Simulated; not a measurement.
# Zr2H2Cl2, Hartree-Fock: a self-consistent calculation at fixed positions

Program: an electronic-structure code (development build), plane waves with its own PAW datasets. The cell is a known structure type with other elements put in, at an estimated volume. It was generated, and needn't be a real material.

## Input

Lengths are in Å, energies in eV and positions fractional. Keys for the starting density, mixing and convergence are left out.

```yaml
crystal:
  lattice:
    - [3.985704, 0.0, 0.0]
    - [0.0, 3.46764, 0.0]
    - [0.0, 0.0, 8.425561]
  atoms:
    - { symbol: Zr, position: [0.0, 0.5, 0.095] }
    - { symbol: Zr, position: [0.5, 0.0, 0.905] }
    - { symbol: H, position: [0.0, 0.0, 0.965] }
    - { symbol: H, position: [0.5, 0.5, 0.035] }
    - { symbol: Cl, position: [0.0, 0.0, 0.35] }
    - { symbol: Cl, position: [0.5, 0.5, 0.65] }
kpoints:
  mp_grid: { grid: [3, 3, 1], shift: [0, 0, 0] }
magnetization:
  spin_polarized: false
scf:
  occupations: { method: fermi_dirac, width: 0.0682 }
hamiltonian:
  pseudopotentials: { kind: paw }
  xc: hf
basis:
  ecutwfc: 420
```

## Result

The hybrid ran on the mesh above. Its free energy and density were then corrected to a 5×5×2 mesh, by adding the change that a PBE run showed between the two meshes.

- Free energy: -10438.9196 eV per cell, -1739.8199 eV per atom (its zero depends on the PAW datasets)
- Valence electrons: 40
- k-points at the start of the run: 4
- Spin: not polarised

Electrons near each atom are the smooth valence density's integral over a sphere (radii in Å: Zr 1.40, H 0.66, Cl 1.28). The spheres may overlap, only waves up to 11 Å⁻¹ are summed, and the values aren't ionic charges.

| Atom | Electrons |
|---|---|
| Zr 1 | 9.92 |
| Zr 2 | 9.92 |
| H 3 | 0.79 |
| H 4 | 0.79 |
| Cl 5 | 6.24 |
| Cl 6 | 6.24 |

Long-wave Fourier components of the smooth valence density, as its integral over the cell times exp(-iG·r), in electrons:

| h k l | d, Å | Re | Im |
|---|---|---|---|
| 0 0 1 | 8.426 | 11.8 | 0.00 |
| 0 0 2 | 4.213 | 4.64 | 0.00 |
| 1 0 1 | 3.603 | 0.00 | -14.6 |
| 1 0 -1 | 3.603 | 0.00 | 14.6 |
| 0 1 1 | 3.207 | 0.00 | 0.71 |
| 0 1 -1 | 3.207 | 0.00 | -0.71 |
| 1 0 2 | 2.895 | 0.00 | -3.60 |
| 1 0 -2 | 2.895 | 0.00 | 3.60 |
| 0 0 3 | 2.808 | 5.27 | 0.00 |
| 0 1 2 | 2.677 | 0.00 | 15.4 |
| 0 1 -2 | 2.677 | 0.00 | -15.4 |
| 1 1 0 | 2.616 | -2.86 | 0.00 |
| 1 -1 0 | 2.616 | -2.86 | 0.00 |
| 1 1 1 | 2.498 | -9.18 | 0.00 |

This state isn't known to be the ground state.
